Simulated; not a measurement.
# BaNiY2O5, PBE: a self-consistent calculation at fixed positions

Program: an electronic-structure code (development build), plane waves with its own PAW datasets. The cell is disordered. It was generated, and needn't be a real material.

## Input

Lengths are in Å, energies in eV and positions fractional. Keys for the starting density, mixing and convergence are left out.

```yaml
crystal:
  lattice:
    - [4.732868, -1.065685, -0.705937]
    - [0.411011, 4.727657, -0.368093]
    - [-1.415949, 0.055097, 6.249269]
  atoms:
    - { symbol: Ba, position: [0.098361, 0.790811, 0.024307] }
    - { symbol: Ni, position: [0.341117, 0.539453, 0.719134] }
    - { symbol: "Y", position: [0.73755, 0.261901, 0.17729] }
    - { symbol: "Y", position: [0.632299, 0.896679, 0.527899] }
    - { symbol: O, position: [0.109158, 0.967588, 0.491119] }
    - { symbol: O, position: [0.912406, 0.519781, 0.549665] }
    - { symbol: O, position: [0.611442, 0.262932, 0.788324] }
    - { symbol: O, position: [0.296361, 0.259148, 0.447519] }
    - { symbol: O, position: [0.136459, 0.634611, 0.406556] }
kpoints:
  mp_grid: { grid: [4, 4, 3], shift: [0.0, 0.0, 0.0] }
magnetization:
  spin_polarized: false
scf:
  occupations: { method: fermi_dirac }
  lower_state_search: "off"
hamiltonian:
  pseudopotentials: { kind: paw }
  xc: pbe
basis:
  ecutwfc: 420
```

## Result

- Free energy: -22316.3104 eV per cell, -2479.5900 eV per atom (its zero depends on the PAW datasets)
- Energy extrapolated to zero smearing: -22316.1968 eV per cell
- Valence electrons: 80
- k-points at the start of the run: 26
- Spin: not polarised

Electrons near each atom are the smooth valence density's integral over a sphere (radii in Å: Ba 1.40, Ni 1.38, Y 1.40, O 0.95). The spheres may overlap, only waves up to 11 Å⁻¹ are summed, and the values aren't ionic charges.

| Atom | Electrons |
|---|---|
| Ba 1 | 7.50 |
| Ni 2 | 17.98 |
| Y 3 | 8.93 |
| Y 4 | 8.99 |
| O 5 | 5.55 |
| O 6 | 5.62 |
| O 7 | 5.58 |
| O 8 | 5.52 |
| O 9 | 5.63 |

Long-wave Fourier components of the smooth valence density, as its integral over the cell times exp(-iG·r), in electrons:

| h k l | d, Å | Re | Im |
|---|---|---|---|
| 0 0 1 | 5.931 | -20.1 | 10.9 |
| 0 1 0 | 4.678 | -12.7 | 1.91 |
| 1 0 0 | 4.521 | -3.14 | -9.51 |
| 1 0 -1 | 4.483 | -9.55 | 20.1 |
| 0 1 -1 | 3.950 | 5.70 | 9.59 |
| 1 -1 0 | 3.554 | -7.51 | 3.20 |
| 0 1 1 | 3.447 | -2.47 | -16.8 |
| 1 -1 -1 | 3.333 | 6.57 | -12.8 |
| 1 1 -1 | 3.149 | 21.7 | -7.27 |
| 1 0 1 | 3.086 | 6.72 | -5.01 |
| 1 0 -2 | 3.051 | 9.34 | -0.64 |
| 1 1 0 | 3.014 | 12.0 | 17.4 |
| 0 0 2 | 2.965 | 1.17 | -5.22 |
| 1 -1 1 | 2.826 | -14.5 | 1.49 |

This state isn't known to be the ground state.
